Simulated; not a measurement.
# N4H8MnCl2, r2SCAN: a self-consistent calculation at fixed positions

Program: an electronic-structure code (development build), plane waves with its own PAW datasets. The cell is disordered. It was generated, and needn't be a real material.

## Input

Lengths are in Å, energies in eV and positions fractional. Keys for the starting density, mixing and convergence are left out.

```yaml
crystal:
  lattice:
    - [4.795132, -0.241106, -0.213378]
    - [-0.524675, 5.681294, -0.386863]
    - [0.505764, 0.264883, 5.70536]
  atoms:
    - { symbol: "N", position: [0.749557, 0.532469, 0.943733] }
    - { symbol: "N", position: [0.470673, 0.37116, 0.657043] }
    - { symbol: "N", position: [0.446247, 0.763116, 0.62736] }
    - { symbol: "N", position: [0.664924, 0.136265, 0.975745] }
    - { symbol: H, position: [0.195489, 0.981053, 0.938795] }
    - { symbol: H, position: [0.136331, 0.488331, 0.98379] }
    - { symbol: H, position: [0.977431, 0.798852, 0.804324] }
    - { symbol: H, position: [0.569641, 0.453378, 0.285997] }
    - { symbol: Mn, position: [0.09556, 0.19844, 0.30532] }
    - { symbol: Cl, position: [0.412427, 0.768836, 0.164182] }
    - { symbol: Cl, position: [0.920631, 0.680968, 0.442897] }
    - { symbol: H, position: [0.90269, 0.828702, 0.088707] }
    - { symbol: H, position: [0.618965, 0.058689, 0.48663] }
    - { symbol: H, position: [0.78607, 0.973632, 0.697325] }
    - { symbol: H, position: [0.240219, 0.029664, 0.669222] }
kpoints:
  mp_grid: { grid: [4, 3, 3], shift: [0.0, 0.0, 0.0] }
magnetization:
  spin_polarized: false
scf:
  occupations: { method: fermi_dirac }
  lower_state_search: "off"
hamiltonian:
  pseudopotentials: { kind: paw }
  xc: r2scan
basis:
  ecutwfc: 500
```

## Result

- Free energy: -7702.1427 eV per cell, -513.4762 eV per atom (its zero depends on the PAW datasets)
- Energy extrapolated to zero smearing: -7701.9723 eV per cell
- Valence electrons: 57
- k-points at the start of the run: 19
- Spin: not polarised

Electrons near each atom are the smooth valence density's integral over a sphere (radii in Å: N 1.02, H 0.66, Mn 1.40, Cl 1.28). The spheres may overlap, only waves up to 11 Å⁻¹ are summed, and the values aren't ionic charges.

| Atom | Electrons |
|---|---|
| N 1 | 4.17 |
| N 2 | 4.13 |
| N 3 | 4.14 |
| N 4 | 4.14 |
| H 5 | 0.44 |
| H 6 | 0.42 |
| H 7 | 0.43 |
| H 8 | 0.40 |
| Mn 9 | 13.56 |
| Cl 10 | 6.04 |
| Cl 11 | 6.08 |
| H 12 | 0.42 |
| H 13 | 0.44 |
| H 14 | 0.43 |
| H 15 | 0.45 |

Long-wave Fourier components of the smooth valence density, as its integral over the cell times exp(-iG·r), in electrons:

| h k l | d, Å | Re | Im |
|---|---|---|---|
| 0 0 1 | 5.727 | -2.98 | -8.77 |
| 0 1 0 | 5.662 | 0.59 | -1.89 |
| 1 0 0 | 4.756 | 1.33 | -1.59 |
| 0 1 -1 | 4.076 | 6.11 | 4.17 |
| 0 1 1 | 3.979 | -5.48 | -4.24 |
| 1 -1 0 | 3.916 | 6.24 | 2.97 |
| 1 0 1 | 3.729 | -11.1 | -5.80 |
| 1 0 -1 | 3.593 | 2.68 | 17.2 |
| 1 1 0 | 3.418 | -1.15 | -10.8 |
| 1 -1 1 | 3.307 | 0.98 | -6.29 |
| 1 -1 -1 | 3.163 | -14.6 | 3.92 |
| 1 1 1 | 2.951 | -7.53 | 4.59 |
| 1 1 -1 | 2.919 | 13.6 | -3.02 |
| 0 0 2 | 2.864 | -2.69 | 2.62 |

This state isn't known to be the ground state.
